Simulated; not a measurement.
# CoCl2O2H4Gd2Ge2Yb2, r2SCAN: a self-consistent calculation at fixed positions

Program: an electronic-structure code (development build), plane waves with its own PAW datasets. The cell is a stack of two films. It was generated, and needn't be a real material.

## Input

Lengths are in Å, energies in eV and positions fractional. Keys for the starting density, mixing and convergence are left out.

```yaml
crystal:
  lattice:
    - [5.018317, 0.019243, 0.023583]
    - [0.139758, -3.853398, -0.049468]
    - [0.066942, 0.180033, 14.127226]
  atoms:
    - { symbol: Co, position: [0.035645, 0.863673, 0.355708] }
    - { symbol: Cl, position: [0.412757, 0.189376, 0.049203] }
    - { symbol: Cl, position: [0.849976, 0.385246, 0.264223] }
    - { symbol: O, position: [0.322871, 0.820789, 0.26162] }
    - { symbol: O, position: [0.940946, 0.731882, 0.04755] }
    - { symbol: H, position: [0.459509, 0.623351, 0.257987] }
    - { symbol: H, position: [0.352295, 0.985009, 0.204786] }
    - { symbol: H, position: [0.78898, 0.910435, 0.047573] }
    - { symbol: H, position: [0.906594, 0.571856, 0.106223] }
    - { symbol: Gd, position: [0.055509, 0.146698, 0.567099] }
    - { symbol: Gd, position: [0.554521, 0.612591, 0.7323] }
    - { symbol: Ge, position: [0.057618, 0.129924, 0.791771] }
    - { symbol: Ge, position: [0.538841, 0.648033, 0.508715] }
    - { symbol: Yb, position: [0.545308, 0.149246, 0.920171] }
    - { symbol: Yb, position: [0.046847, 0.652085, 0.919568] }
kpoints:
  mp_grid: { grid: [4, 5, 2], shift: [0.5, 0.0, 0.5] }
magnetization:
  spin_polarized: false
scf:
  occupations: { method: methfessel_paxton, width: 0.0576 }
hamiltonian:
  pseudopotentials: { kind: paw }
  xc: r2scan
basis:
  ecutwfc: 500
```

## Result

- Free energy: -63392.5240 eV per cell, -4226.1683 eV per atom (its zero depends on the PAW datasets)
- Energy extrapolated to zero smearing: -63392.5242 eV per cell
- Valence electrons: 159
- k-points at the start of the run: 20
- Spin: not polarised

Electrons near each atom are the smooth valence density's integral over a sphere (radii in Å: Co 1.39, Cl 1.28, O 0.95, H 0.66, Gd 1.40, Ge 1.40, Yb 1.40). The spheres may overlap, only waves up to 11 Å⁻¹ are summed, and the values aren't ionic charges.

| Atom | Electrons |
|---|---|
| Co 1 | 16.18 |
| Cl 2 | 6.83 |
| Cl 3 | 6.22 |
| O 4 | 5.95 |
| O 5 | 6.05 |
| H 6 | 0.94 |
| H 7 | 0.85 |
| H 8 | 0.96 |
| H 9 | 0.80 |
| Gd 10 | 15.77 |
| Gd 11 | 15.85 |
| Ge 12 | 13.17 |
| Ge 13 | 12.65 |
| Yb 14 | 22.99 |
| Yb 15 | 22.68 |

Long-wave Fourier components of the smooth valence density, as its integral over the cell times exp(-iG·r), in electrons:

| h k l | d, Å | Re | Im |
|---|---|---|---|
| 0 0 1 | 14.123 | 15.8 | 28.7 |
| 0 0 2 | 7.062 | 13.7 | 36.1 |
| 1 0 0 | 5.016 | 14.9 | -5.98 |
| 1 0 1 | 4.742 | -6.59 | -7.35 |
| 1 0 -1 | 4.711 | -1.92 | 10.8 |
| 0 0 3 | 4.708 | 4.83 | 29.8 |
| 1 0 2 | 4.109 | 0.83 | 14.0 |
| 1 0 -2 | 4.069 | -5.48 | -11.9 |
| 0 1 0 | 3.853 | 8.47 | 13.1 |
| 0 1 -1 | 3.742 | -15.0 | -2.23 |
| 0 1 1 | 3.693 | 12.5 | -13.2 |
| 0 0 4 | 3.531 | 9.94 | -3.86 |
| 1 0 3 | 3.450 | 13.5 | 5.42 |
| 0 1 -2 | 3.419 | 10.9 | -10.6 |

This state isn't known to be the ground state.
